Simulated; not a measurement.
# Zr3GeO8, PBE: a self-consistent calculation at fixed positions

Program: an electronic-structure code (development build), plane waves with its own PAW datasets. The cell is strained, with displaced atoms. It was generated, and needn't be a real material.

## Input

Lengths are in Å, energies in eV and positions fractional. Keys for the starting density, mixing and convergence are left out.

```yaml
crystal:
  lattice:
    - [0.038959, 4.992529, -0.009406]
    - [4.920093, 0.038959, 0.013967]
    - [2.464942, 2.525565, -5.225849]
  atoms:
    - { symbol: Zr, position: [0.484043, 0.52232, 0.972508] }
    - { symbol: Zr, position: [0.753692, 0.241576, 0.506098] }
    - { symbol: Zr, position: [0.248352, 0.748623, 0.512588] }
    - { symbol: Ge, position: [0.987205, 0.983487, 0.997337] }
    - { symbol: O, position: [0.561676, 0.57373, 0.25214] }
    - { symbol: O, position: [0.469457, 0.834971, 0.701109] }
    - { symbol: O, position: [0.136949, 0.145955, 0.315442] }
    - { symbol: O, position: [0.830135, 0.471429, 0.694852] }
    - { symbol: O, position: [0.27968, 0.32405, 0.816164] }
    - { symbol: O, position: [0.688243, 0.155531, 0.1864] }
    - { symbol: O, position: [0.917648, 0.883623, 0.788397] }
    - { symbol: O, position: [0.127737, 0.70355, 0.152239] }
kpoints:
  mp_grid: { grid: [4, 4, 4], shift: [0.5, 0.5, 0.0] }
magnetization:
  spin_polarized: false
scf:
  occupations: { method: fermi_dirac }
  lower_state_search: "off"
hamiltonian:
  pseudopotentials: { kind: paw }
  xc: pbe
basis:
  ecutwfc: 420
```

## Result

- Free energy: -21398.8760 eV per cell, -1783.2397 eV per atom (its zero depends on the PAW datasets)
- Energy extrapolated to zero smearing: -21398.8760 eV per cell
- Valence electrons: 98
- k-points at the start of the run: 32
- Spin: not polarised

Electrons near each atom are the smooth valence density's integral over a sphere (radii in Å: Zr 1.40, Ge 1.40, O 0.95). The spheres may overlap, only waves up to 11 Å⁻¹ are summed, and the values aren't ionic charges.

| Atom | Electrons |
|---|---|
| Zr 1 | 10.93 |
| Zr 2 | 10.29 |
| Zr 3 | 10.23 |
| Ge 4 | 14.76 |
| O 5 | 5.75 |
| O 6 | 5.97 |
| O 7 | 5.82 |
| O 8 | 5.86 |
| O 9 | 5.78 |
| O 10 | 5.70 |
| O 11 | 5.87 |
| O 12 | 5.89 |

Long-wave Fourier components of the smooth valence density, as the integral over the cell of the density times exp(-iG·r), in electrons:

| h k l | d, Å | Re | Im |
|---|---|---|---|
| 0 0 1 | 5.228 | 5.88 | 3.38 |
| 1 0 1 | 4.512 | 3.32 | -0.97 |
| 1 0 0 | 4.498 | 4.55 | 0.24 |
| 0 1 0 | 4.461 | 2.33 | 3.59 |
| 0 1 1 | 4.442 | -1.75 | 1.46 |
| 1 1 1 | 3.532 | 6.58 | 2.86 |
| 1 -1 0 | 3.477 | 7.12 | 1.49 |
| 1 1 0 | 2.929 | 28.0 | 0.03 |
| 1 1 2 | 2.925 | 25.1 | 1.71 |
| 1 -1 1 | 2.904 | 24.1 | 1.97 |
| 1 -1 -1 | 2.886 | 25.2 | -1.60 |
| 1 0 2 | 2.863 | 11.8 | -1.18 |
| 1 0 -1 | 2.853 | 5.69 | -1.59 |
| 0 1 -1 | 2.852 | 7.10 | 3.51 |

This state isn't known to be the ground state.
